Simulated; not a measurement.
# Ba2YCu3O7, r2SCAN: a self-consistent calculation at fixed positions

Program: an electronic-structure code (development build), plane waves with its own PAW datasets. The cell matches entry 1001453 of the Crystallography Open Database, at 0.977 times its volume per atom.

## Input

Lengths are in Å, energies in eV and positions fractional. Keys for the starting density, mixing and convergence are left out.

```yaml
crystal:
  lattice:
    - [3.78301, 0.0, 0.0]
    - [0.0, 3.850783, 0.0]
    - [0.0, 0.0, 11.540641]
  atoms:
    - { symbol: Ba, position: [0.5, 0.5, 0.183] }
    - { symbol: Ba, position: [0.5, 0.5, 0.817] }
    - { symbol: "Y", position: [0.5, 0.5, 0.5] }
    - { symbol: Cu, position: [0.0, 0.0, 0.0] }
    - { symbol: Cu, position: [0.0, 0.0, 0.3543] }
    - { symbol: Cu, position: [0.0, 0.0, 0.6457] }
    - { symbol: O, position: [0.0, 0.0, 0.1592] }
    - { symbol: O, position: [0.0, 0.0, 0.8408] }
    - { symbol: O, position: [0.5, 0.0, 0.3764] }
    - { symbol: O, position: [0.5, 0.0, 0.6236] }
    - { symbol: O, position: [0.0, 0.5, 0.3773] }
    - { symbol: O, position: [0.0, 0.5, 0.6227] }
    - { symbol: O, position: [0.0, 0.5, 0.0] }
kpoints:
  mp_grid: { grid: [5, 5, 2], shift: [0.0, 0.0, 0.5] }
magnetization:
  spin_polarized: false
scf:
  occupations: { method: fermi_dirac }
  lower_state_search: "off"
hamiltonian:
  pseudopotentials: { kind: paw }
  xc: r2scan
basis:
  ecutwfc: 500
```

## Result

- Free energy: -39671.0153 eV per cell, -3051.6166 eV per atom (its zero depends on the PAW datasets)
- Energy extrapolated to zero smearing: -39670.9757 eV per cell
- Valence electrons: 130
- k-points at the start of the run: 9
- Spin: not polarised

Electrons near each atom are the smooth valence density's integral over a sphere (radii in Å: Ba 1.40, Y 1.40, Cu 1.40, O 0.95). The spheres may overlap, only waves up to 11 Å⁻¹ are summed, and the values aren't ionic charges.

| Atom | Electrons |
|---|---|
| Ba 1 | 7.40 |
| Ba 2 | 7.40 |
| Y 3 | 8.98 |
| Cu 4 | 19.49 |
| Cu 5 | 19.26 |
| Cu 6 | 19.26 |
| O 7 | 5.69 |
| O 8 | 5.69 |
| O 9 | 5.74 |
| O 10 | 5.74 |
| O 11 | 5.74 |
| O 12 | 5.74 |
| O 13 | 5.65 |

Long-wave Fourier components of the smooth valence density, as its integral over the cell times exp(-iG·r), in electrons:

| h k l | d, Å | Re | Im |
|---|---|---|---|
| 0 0 1 | 11.541 | -11.4 | 0.00 |
| 0 0 2 | 5.770 | 8.79 | 0.00 |
| 0 1 0 | 3.851 | 35.8 | 0.00 |
| 0 0 3 | 3.847 | 37.5 | 0.00 |
| 1 0 0 | 3.783 | 46.2 | 0.00 |
| 0 1 1 | 3.653 | -0.45 | 0.00 |
| 0 1 -1 | 3.653 | -0.45 | 0.00 |
| 1 0 1 | 3.595 | 9.57 | 0.00 |
| 1 0 -1 | 3.595 | 9.57 | 0.00 |
| 0 1 2 | 3.203 | -2.11 | 0.00 |
| 0 1 -2 | 3.203 | -2.11 | 0.00 |
| 1 0 2 | 3.164 | 7.50 | 0.00 |
| 1 0 -2 | 3.164 | 7.50 | 0.00 |
| 0 0 4 | 2.885 | -25.2 | 0.00 |

This state isn't known to be the ground state.
